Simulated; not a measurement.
# Ga4Zr2, r2SCAN: a self-consistent calculation at fixed positions

Program: an electronic-structure code (development build), plane waves with its own PAW datasets. The cell is a known structure type with other elements put in, then strained and with its atoms displaced. It was generated, and needn't be a real material.

## Input

Lengths are in Å, energies in eV and positions fractional. Keys for the starting density, mixing and convergence are left out.

```yaml
crystal:
  lattice:
    - [0.013442, 4.019643, 0.021115]
    - [6.41818, -1.987992, -0.151055]
    - [0.089555, -0.021857, -4.110837]
  atoms:
    - { symbol: Ga, position: [0.213397, 0.385119, 0.469875] }
    - { symbol: Ga, position: [0.783824, 0.583992, 0.533054] }
    - { symbol: Zr, position: [0.324845, 0.700056, 0.032863] }
    - { symbol: Zr, position: [0.668941, 0.25096, 0.98561] }
    - { symbol: Ga, position: [0.536829, 0.001712, 0.480766] }
    - { symbol: Ga, position: [0.956777, 0.970779, 0.030921] }
kpoints:
  mp_grid: { grid: [5, 3, 5], shift: [0.0, 0.5, 0.0] }
magnetization:
  spin_polarized: false
scf:
  occupations: { method: fermi_dirac, width: 0.0196 }
  lower_state_search: "off"
hamiltonian:
  pseudopotentials: { kind: paw }
  xc: r2scan
basis:
  ecutwfc: 500
```

## Result

- Free energy: -23553.1853 eV per cell, -3925.5309 eV per atom (its zero depends on the PAW datasets)
- Energy extrapolated to zero smearing: -23553.1828 eV per cell
- Valence electrons: 76
- k-points at the start of the run: 38
- Spin: not polarised

Electrons near each atom are the smooth valence density's integral over a sphere (radii in Å: Ga 1.40, Zr 1.40). The spheres may overlap, only waves up to 11 Å⁻¹ are summed, and the values aren't ionic charges.

| Atom | Electrons |
|---|---|
| Ga 1 | 12.33 |
| Ga 2 | 12.31 |
| Zr 3 | 10.13 |
| Zr 4 | 10.21 |
| Ga 5 | 12.30 |
| Ga 6 | 12.38 |

Long-wave Fourier components of the smooth valence density, as its integral over the cell times exp(-iG·r), in electrons:

| h k l | d, Å | Re | Im |
|---|---|---|---|
| 0 1 0 | 6.420 | 1.21 | -0.33 |
| 0 0 1 | 4.108 | -4.87 | -4.04 |
| 1 0 0 | 3.844 | -2.71 | 5.01 |
| 1 -1 0 | 3.828 | -3.74 | 4.05 |
| 0 1 1 | 3.531 | 13.4 | -0.02 |
| 0 1 -1 | 3.393 | 13.0 | 5.84 |
| 0 2 0 | 3.210 | 12.6 | 0.64 |
| 1 1 0 | 2.940 | -3.40 | 6.59 |
| 1 -2 0 | 2.920 | -7.20 | 1.50 |
| 1 -1 -1 | 2.834 | -2.84 | 1.03 |
| 1 0 1 | 2.810 | 3.88 | 0.01 |
| 1 0 -1 | 2.803 | 12.1 | 0.66 |
| 1 -1 1 | 2.768 | 6.54 | 0.02 |
| 0 2 1 | 2.585 | -11.3 | -2.10 |

This state isn't known to be the ground state.
